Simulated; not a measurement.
# Sc4Ru4, r2SCAN: a self-consistent calculation at fixed positions

Program: an electronic-structure code (development build), plane waves with its own PAW datasets. The cell is a crystal's, with a point defect. It was generated, and needn't be a real material.

## Input

Lengths are in Å, energies in eV and positions fractional. Keys for the starting density, mixing and convergence are left out.

```yaml
crystal:
  lattice:
    - [6.147567, 0.010175, 0.032814]
    - [0.010175, 6.176851, -0.105762]
    - [0.016407, -0.052881, 3.144246]
  atoms:
    - { symbol: Sc, position: [0.238416, 0.260371, 0.506447] }
    - { symbol: Sc, position: [0.25275, 0.743995, 0.516806] }
    - { symbol: Ru, position: [0.748166, 0.248067, 0.521539] }
    - { symbol: Sc, position: [0.750194, 0.761812, 0.501549] }
    - { symbol: Ru, position: [0.001588, 0.000293, 0.02882] }
    - { symbol: Ru, position: [0.006443, 0.49851, 0.997554] }
    - { symbol: Sc, position: [0.503103, 0.00214, 0.002421] }
    - { symbol: Ru, position: [0.502551, 0.489085, 0.010737] }
kpoints:
  mp_grid: { grid: [3, 3, 6], shift: [0.0, 0.0, 0.0] }
magnetization:
  spin_polarized: false
scf:
  occupations: { method: fermi_dirac }
  lower_state_search: "off"
hamiltonian:
  pseudopotentials: { kind: paw }
  xc: r2scan
basis:
  ecutwfc: 500
```

## Result

- Free energy: -32125.7883 eV per cell, -4015.7235 eV per atom (its zero depends on the PAW datasets)
- Energy extrapolated to zero smearing: -32125.6686 eV per cell
- Valence electrons: 108
- k-points at the start of the run: 28
- Spin: not polarised

Electrons near each atom are the smooth valence density's integral over a sphere (radii in Å: Sc 1.40, Ru 1.40). The spheres may overlap, only waves up to 11 Å⁻¹ are summed, and the values aren't ionic charges.

| Atom | Electrons |
|---|---|
| Sc 1 | 10.16 |
| Sc 2 | 10.11 |
| Ru 3 | 15.30 |
| Sc 4 | 10.05 |
| Ru 5 | 15.38 |
| Ru 6 | 15.35 |
| Sc 7 | 10.14 |
| Ru 8 | 15.37 |

Long-wave Fourier components of the smooth valence density, as its integral over the cell times exp(-iG·r), in electrons:

| h k l | d, Å | Re | Im |
|---|---|---|---|
| 0 1 0 | 6.174 | -4.73 | -5.88 |
| 1 0 0 | 6.147 | 5.03 | 4.32 |
| 1 1 0 | 4.364 | 8.53 | 2.29 |
| 1 -1 0 | 4.348 | -0.08 | 1.73 |
| 0 0 1 | 3.143 | 6.96 | -0.06 |
| 0 2 0 | 3.087 | 6.96 | 2.31 |
| 2 0 0 | 3.074 | 6.90 | -2.63 |
| 0 1 -1 | 2.840 | -3.95 | 3.60 |
| 1 0 1 | 2.810 | 2.33 | -4.08 |
| 1 0 -1 | 2.786 | 3.11 | -2.47 |
| 0 1 1 | 2.763 | -2.35 | 0.96 |
| 1 2 0 | 2.763 | 2.66 | -3.98 |
| 2 1 0 | 2.756 | -4.34 | 2.74 |
| 1 -2 0 | 2.755 | 3.12 | -2.45 |

This state isn't known to be the ground state.
